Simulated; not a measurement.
# Pt4Sn4H6As4, PBE: a self-consistent calculation at fixed positions

Program: an electronic-structure code (development build), plane waves with its own PAW datasets. The cell is a stack of two films. It was generated, and needn't be a real material.

## Input

Lengths are in Å, energies in eV and positions fractional. Keys for the starting density, mixing and convergence are left out.

```yaml
crystal:
  lattice:
    - [5.369098, -0.000236, -0.041364]
    - [-0.000272, 6.266585, -0.001138]
    - [-0.078877, -0.001878, 10.295526]
  atoms:
    - { symbol: Pt, position: [0.126023, 0.545339, 0.115503] }
    - { symbol: Pt, position: [0.108846, 0.045651, 0.354558] }
    - { symbol: Pt, position: [0.627025, 0.544476, 0.119749] }
    - { symbol: Pt, position: [0.62496, 0.038017, 0.355163] }
    - { symbol: Sn, position: [0.385884, 0.876443, 0.102192] }
    - { symbol: Sn, position: [0.392345, 0.367056, 0.362112] }
    - { symbol: Sn, position: [0.883348, 0.206584, 0.123279] }
    - { symbol: Sn, position: [0.865984, 0.703692, 0.353026] }
    - { symbol: H, position: [0.554814, 0.561695, 0.795098] }
    - { symbol: H, position: [0.582731, 0.550482, 0.572935] }
    - { symbol: H, position: [0.068086, 0.053403, 0.789402] }
    - { symbol: H, position: [0.570287, 0.036856, 0.795851] }
    - { symbol: H, position: [0.06182, 0.037937, 0.57075] }
    - { symbol: H, position: [0.06423, 0.550157, 0.577027] }
    - { symbol: As, position: [0.820754, 0.311947, 0.68301] }
    - { symbol: As, position: [0.79951, 0.801252, 0.890995] }
    - { symbol: As, position: [0.326604, 0.782661, 0.679557] }
    - { symbol: As, position: [0.311576, 0.30333, 0.901552] }
kpoints:
  mp_grid: { grid: [4, 3, 2], shift: [0.5, 0.0, 0.0] }
magnetization:
  spin_polarized: false
scf:
  occupations: { method: fermi_dirac }
  lower_state_search: "off"
hamiltonian:
  pseudopotentials: { kind: paw }
  xc: pbe
basis:
  ecutwfc: 420
```

## Result

- Free energy: -93698.0270 eV per cell, -5205.4459 eV per atom (its zero depends on the PAW datasets)
- Energy extrapolated to zero smearing: -93697.8792 eV per cell
- Valence electrons: 194
- k-points at the start of the run: 12
- Spin: not polarised

Electrons near each atom are the smooth valence density's integral over a sphere (radii in Å: Pt 1.40, Sn 1.40, H 0.66, As 1.40). The spheres may overlap, only waves up to 11 Å⁻¹ are summed, and the values aren't ionic charges.

| Atom | Electrons |
|---|---|
| Pt 1 | 17.12 |
| Pt 2 | 17.10 |
| Pt 3 | 17.16 |
| Pt 4 | 17.18 |
| Sn 5 | 12.32 |
| Sn 6 | 12.34 |
| Sn 7 | 12.33 |
| Sn 8 | 12.34 |
| H 9 | 0.50 |
| H 10 | 0.51 |
| H 11 | 0.49 |
| H 12 | 0.50 |
| H 13 | 0.49 |
| H 14 | 0.51 |
| As 15 | 13.45 |
| As 16 | 13.56 |
| As 17 | 13.47 |
| As 18 | 13.54 |

Long-wave Fourier components of the smooth valence density, as its integral over the cell times exp(-iG·r), in electrons:

| h k l | d, Å | Re | Im |
|---|---|---|---|
| 0 0 1 | 10.295 | 16.8 | -40.4 |
| 0 1 0 | 6.267 | -1.99 | 1.00 |
| 1 0 0 | 5.369 | -1.60 | 3.32 |
| 0 1 -1 | 5.354 | -20.1 | 10.9 |
| 0 1 1 | 5.352 | -24.8 | 3.53 |
| 0 0 2 | 5.147 | -16.7 | 3.51 |
| 1 0 -1 | 4.790 | -3.48 | 0.03 |
| 1 0 1 | 4.731 | 0.38 | -3.30 |
| 1 -1 0 | 4.077 | 3.52 | 4.41 |
| 1 1 0 | 4.077 | -0.48 | -3.19 |
| 0 1 -2 | 3.978 | -15.1 | -32.6 |
| 0 1 2 | 3.977 | 5.01 | 35.8 |
| 1 1 -1 | 3.806 | -19.2 | -7.44 |
| 1 -1 -1 | 3.806 | 9.48 | 18.5 |

This state isn't known to be the ground state.
